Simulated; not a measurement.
# Rh4Er2, PBE: a self-consistent calculation at fixed positions

Program: an electronic-structure code (development build), plane waves with its own PAW datasets. The cell is a known structure type with other elements put in, then strained and with its atoms displaced. It was generated, and needn't be a real material.

## Input

Lengths are in Å, energies in eV and positions fractional. Keys for the starting density, mixing and convergence are left out.

```yaml
crystal:
  lattice:
    - [-0.0352, 3.797994, 3.836502]
    - [3.731765, 0.07535, 3.725951]
    - [3.733783, 3.689461, 0.073333]
  atoms:
    - { symbol: Rh, position: [0.652936, 0.607405, 0.618861] }
    - { symbol: Rh, position: [0.111983, 0.623483, 0.645621] }
    - { symbol: Rh, position: [0.62865, 0.620092, 0.138947] }
    - { symbol: Rh, position: [0.656094, 0.153511, 0.600972] }
    - { symbol: Er, position: [0.96862, 0.038367, 0.995018] }
    - { symbol: Er, position: [0.279113, 0.253427, 0.225862] }
kpoints:
  mp_grid: { grid: [4, 4, 4], shift: [0.5, 0.0, 0.0] }
magnetization:
  spin_polarized: false
scf:
  occupations: { method: fermi_dirac }
  lower_state_search: "off"
hamiltonian:
  pseudopotentials: { kind: paw }
  xc: pbe
basis:
  ecutwfc: 420
```

## Result

- Free energy: -49786.6631 eV per cell, -8297.7772 eV per atom (its zero depends on the PAW datasets)
- Energy extrapolated to zero smearing: -49786.0571 eV per cell
- Valence electrons: 112
- k-points at the start of the run: 32
- Spin: not polarised

Electrons near each atom are the smooth valence density's integral over a sphere (radii in Å: Rh 1.40, Er 1.40). The spheres may overlap, only waves up to 11 Å⁻¹ are summed, and the values aren't ionic charges.

| Atom | Electrons |
|---|---|
| Rh 1 | 16.49 |
| Rh 2 | 16.39 |
| Rh 3 | 16.50 |
| Rh 4 | 16.53 |
| Er 5 | 20.16 |
| Er 6 | 20.12 |

Long-wave Fourier components of the smooth valence density, as the integral over the cell of the density times exp(-iG·r), in electrons:

| h k l | d, Å | Re | Im |
|---|---|---|---|
| 1 0 0 | 4.409 | -0.22 | 9.53 |
| 1 1 1 | 4.354 | -3.29 | 1.52 |
| 0 0 1 | 4.240 | -0.05 | 0.68 |
| 0 1 0 | 4.237 | -5.55 | -5.72 |
| 0 1 1 | 3.750 | 1.21 | -5.42 |
| 1 1 0 | 3.741 | 3.06 | 1.74 |
| 1 0 1 | 3.703 | -0.71 | 4.29 |
| 2 1 1 | 2.699 | 25.6 | -4.09 |
| 1 0 -1 | 2.661 | 25.1 | -10.1 |
| 1 -1 0 | 2.646 | 24.7 | -0.24 |
| 1 2 1 | 2.636 | 26.7 | -2.11 |
| 1 1 2 | 2.624 | 26.2 | 0.77 |
| 0 1 -1 | 2.569 | 25.6 | -1.88 |
| 2 1 0 | 2.293 | 25.6 | 27.5 |

This state isn't known to be the ground state. Spin polarisation was switched off, and a magnetic state may lie much lower.
